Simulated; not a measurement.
# Ce4Hg4, r2SCAN: a self-consistent calculation at fixed positions

Program: an electronic-structure code (development build), plane waves with its own PAW datasets. The cell is a slab in vacuum. It was generated, and needn't be a real material.

## Input

Lengths are in Å, energies in eV and positions fractional. Keys for the starting density, mixing and convergence are left out.

```yaml
crystal:
  lattice:
    - [8.284067, 0.0, 0.0]
    - [0.09405, 3.714549, 0.0]
    - [0.0, 0.0, 23.02981278]
  atoms:
    - { symbol: Ce, position: [0.109775, 0.999816, 0.3690868], spin: 1.0 }
    - { symbol: Ce, position: [0.474499, 0.022444, 0.44848694], spin: 1.0 }
    - { symbol: Ce, position: [0.896921, 0.014773, 0.52170109], spin: 1.0 }
    - { symbol: Ce, position: [0.240959, 0.004039, 0.60550833], spin: 1.0 }
    - { symbol: Hg, position: [0.780483, 0.510777, 0.41178264] }
    - { symbol: Hg, position: [0.165913, 0.519843, 0.48230574] }
    - { symbol: Hg, position: [0.552923, 0.497628, 0.56000986] }
    - { symbol: Hg, position: [0.944671, 0.514245, 0.6309132] }
kpoints:
  mp_grid: { grid: [2, 5, 1], shift: [0.5, 0.0, 0.0] }
magnetization:
  spin_polarized: true
scf:
  occupations: { method: fermi_dirac }
hamiltonian:
  pseudopotentials: { kind: paw }
  xc: r2scan
efield:
  axis: 3
  dipole_correction: true
  amplitude: -0.108
basis:
  ecutwfc: 500
```

## Result

- Free energy: -81669.8242 eV per cell, -10208.7280 eV per atom (its zero depends on the PAW datasets)
- Energy extrapolated to zero smearing: -81669.6282 eV per cell
- Valence electrons: 128
- k-points at the start of the run: 5
- Spin: collinear
- Total spin moment of the cell: about 7.3 μB

Electrons near each atom are the smooth valence density's integral over a sphere (radii in Å: Ce 1.40, Hg 1.40). The spheres may overlap, only waves up to 11 Å⁻¹ are summed, and the values aren't ionic charges. The spin moments are the program's own, from other spheres that don't overlap.

| Atom | Electrons | Spin moment, μB |
|---|---|---|
| Ce 1 | 9.33 | 1.50 |
| Ce 2 | 9.33 | 1.30 |
| Ce 3 | 9.37 | 1.14 |
| Ce 4 | 9.33 | 1.33 |
| Hg 5 | 18.64 | 0.02 |
| Hg 6 | 18.78 | 0.01 |
| Hg 7 | 18.62 | 0.03 |
| Hg 8 | 18.63 | 0.06 |

Long-wave Fourier components of the smooth valence density, as its integral over the cell times exp(-iG·r), in electrons:

| h k l | d, Å | Re | Im |
|---|---|---|---|
| 0 0 1 | 23.030 | -109 | 5.71 |
| 0 0 2 | 11.515 | 61.6 | -6.90 |
| 1 0 0 | 8.281 | 19.5 | 2.53 |
| 1 0 1 | 7.793 | -11.1 | 0.81 |
| 1 0 -1 | 7.793 | -13.3 | -4.12 |
| 0 0 3 | 7.677 | -12.3 | 2.32 |
| 1 0 2 | 6.723 | -6.75 | -2.33 |
| 1 0 -2 | 6.723 | -0.85 | -0.09 |
| 0 0 4 | 5.758 | -17.6 | 5.04 |
| 1 0 3 | 5.630 | 20.1 | 1.34 |
| 1 0 -3 | 5.630 | 11.2 | 10.9 |
| 1 0 4 | 4.727 | -16.9 | 0.07 |
| 1 0 -4 | 4.727 | -10.8 | -24.2 |
| 0 0 5 | 4.606 | 22.0 | -10.1 |

This state isn't known to be the ground state. An open f shell has many self-consistent states, and a run often ends in a higher one.
